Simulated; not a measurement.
# Bi2Ni2Br2K4, PBE: a self-consistent calculation at fixed positions

Program: an electronic-structure code (development build), plane waves with its own PAW datasets. The cell is a known structure type with other elements put in, then strained and with its atoms displaced. It was generated, and needn't be a real material.

## Input

Lengths are in Å, energies in eV and positions fractional. Keys for the starting density, mixing and convergence are left out.

```yaml
crystal:
  lattice:
    - [0.126218, 4.039045, 0.043959]
    - [6.713701, -1.815393, 0.021096]
    - [0.123307, -0.099363, -10.018115]
  atoms:
    - { symbol: Bi, position: [0.276157, 0.561355, 0.298557] }
    - { symbol: Bi, position: [0.711615, 0.429886, 0.701676] }
    - { symbol: Ni, position: [0.990808, 0.998729, 0.497428] }
    - { symbol: Ni, position: [0.004227, 0.994701, 0.000687] }
    - { symbol: Br, position: [0.650977, 0.273137, 0.076888] }
    - { symbol: Br, position: [0.364748, 0.718243, 0.931549] }
    - { symbol: K, position: [0.919993, 0.840868, 0.262303] }
    - { symbol: K, position: [0.089234, 0.161486, 0.737147] }
    - { symbol: K, position: [0.355236, 0.714257, 0.54722] }
    - { symbol: K, position: [0.638721, 0.279054, 0.440078] }
kpoints:
  mp_grid: { grid: [5, 3, 2], shift: [0.0, 0.0, 0.5] }
magnetization:
  spin_polarized: false
scf:
  occupations: { method: gaussian, width: 0.0877 }
  lower_state_search: "off"
hamiltonian:
  pseudopotentials: { kind: paw }
  xc: pbe
basis:
  ecutwfc: 420
```

## Result

- Free energy: -48180.5011 eV per cell, -4818.0501 eV per atom (its zero depends on the PAW datasets)
- Energy extrapolated to zero smearing: -48180.4672 eV per cell
- Valence electrons: 116
- k-points at the start of the run: 15
- Spin: not polarised

Electrons near each atom are the smooth valence density's integral over a sphere (radii in Å: Bi 1.40, Ni 1.38, Br 1.40, K 1.40). The spheres may overlap, only waves up to 11 Å⁻¹ are summed, and the values aren't ionic charges.

| Atom | Electrons |
|---|---|
| Bi 1 | 12.97 |
| Bi 2 | 12.96 |
| Ni 3 | 17.35 |
| Ni 4 | 17.02 |
| Br 5 | 5.94 |
| Br 6 | 5.93 |
| K 7 | 8.12 |
| K 8 | 8.12 |
| K 9 | 8.07 |
| K 10 | 8.07 |

Long-wave Fourier components of the smooth valence density, as its integral over the cell times exp(-iG·r), in electrons:

| h k l | d, Å | Re | Im |
|---|---|---|---|
| 0 0 1 | 10.017 | -13.9 | -1.30 |
| 0 1 0 | 6.767 | 13.1 | -0.15 |
| 0 1 1 | 5.625 | 19.3 | 0.32 |
| 0 1 -1 | 5.590 | -5.09 | 0.83 |
| 0 0 2 | 5.008 | 16.7 | 0.92 |
| 0 1 2 | 4.039 | 31.0 | 2.04 |
| 0 1 -2 | 4.013 | 41.8 | 1.93 |
| 1 0 0 | 3.932 | 23.9 | 0.16 |
| 1 -1 0 | 3.801 | 23.6 | -0.01 |
| 1 0 -1 | 3.683 | 9.05 | 0.08 |
| 1 0 1 | 3.637 | -3.17 | -1.61 |
| 1 -1 -1 | 3.580 | -4.07 | -1.91 |
| 1 -1 1 | 3.529 | 9.38 | -0.75 |
| 0 2 0 | 3.384 | 19.2 | 1.16 |

This state isn't known to be the ground state.
